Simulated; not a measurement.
# Eu2W, r2SCAN: a self-consistent calculation at fixed positions

Program: an electronic-structure code (development build), plane waves with its own PAW datasets. The cell is a known structure type with other elements put in, at an estimated volume. It was generated, and needn't be a real material.

## Input

Lengths are in Å, energies in eV and positions fractional. Keys for the starting density, mixing and convergence are left out.

```yaml
crystal:
  lattice:
    - [0.0, 3.901232, 0.0]
    - [3.901232, 0.0, 0.0]
    - [1.950616, 1.950616, -4.752357]
  atoms:
    - { symbol: Eu, position: [0.3347, 0.3347, 0.3306] }
    - { symbol: Eu, position: [0.6653, 0.6653, 0.6694] }
    - { symbol: W, position: [0.0, 0.0, 0.0] }
kpoints:
  mp_grid: { grid: [5, 5, 4], shift: [0.0, 0.0, 0.0] }
magnetization:
  spin_polarized: false
scf:
  occupations: { method: fermi_dirac, width: 0.01 }
  lower_state_search: standard
hamiltonian:
  pseudopotentials: { kind: paw }
  xc: r2scan
basis:
  ecutwfc: 500
```

## Result

- Free energy: -27940.5085 eV per cell, -9313.5028 eV per atom (its zero depends on the PAW datasets)
- Energy extrapolated to zero smearing: -27940.5082 eV per cell
- Valence electrons: 48
- k-points at the start of the run: 33
- Spin: not polarised

Electrons near each atom are the smooth valence density's integral over a sphere (radii in Å: Eu 1.40, W 1.40). The spheres may overlap, only waves up to 11 Å⁻¹ are summed, and the values aren't ionic charges.

| Atom | Electrons |
|---|---|
| Eu 1 | 14.92 |
| Eu 2 | 14.92 |
| W 3 | 12.23 |

Long-wave Fourier components of the smooth valence density, as its integral over the cell times exp(-iG·r), in electrons:

| h k l | d, Å | Re | Im |
|---|---|---|---|
| 0 0 1 | 4.752 | -1.92 | 0.00 |
| 0 1 0 | 3.609 | -2.45 | 0.00 |
| 0 1 1 | 3.609 | -2.47 | 0.00 |
| 1 0 0 | 3.609 | -2.45 | 0.00 |
| 1 0 1 | 3.609 | -2.47 | 0.00 |
| 1 1 1 | 2.759 | 24.2 | 0.00 |
| 1 -1 0 | 2.759 | 24.2 | 0.00 |
| 0 1 2 | 2.459 | 21.1 | 0.00 |
| 0 1 -1 | 2.459 | 21.1 | 0.00 |
| 1 0 2 | 2.459 | 21.1 | 0.00 |
| 1 0 -1 | 2.459 | 21.1 | 0.00 |
| 1 1 0 | 2.386 | -2.02 | 0.00 |
| 1 1 2 | 2.386 | -2.02 | 0.00 |
| 1 -1 1 | 2.386 | -2.01 | 0.00 |

This state isn't known to be the ground state.
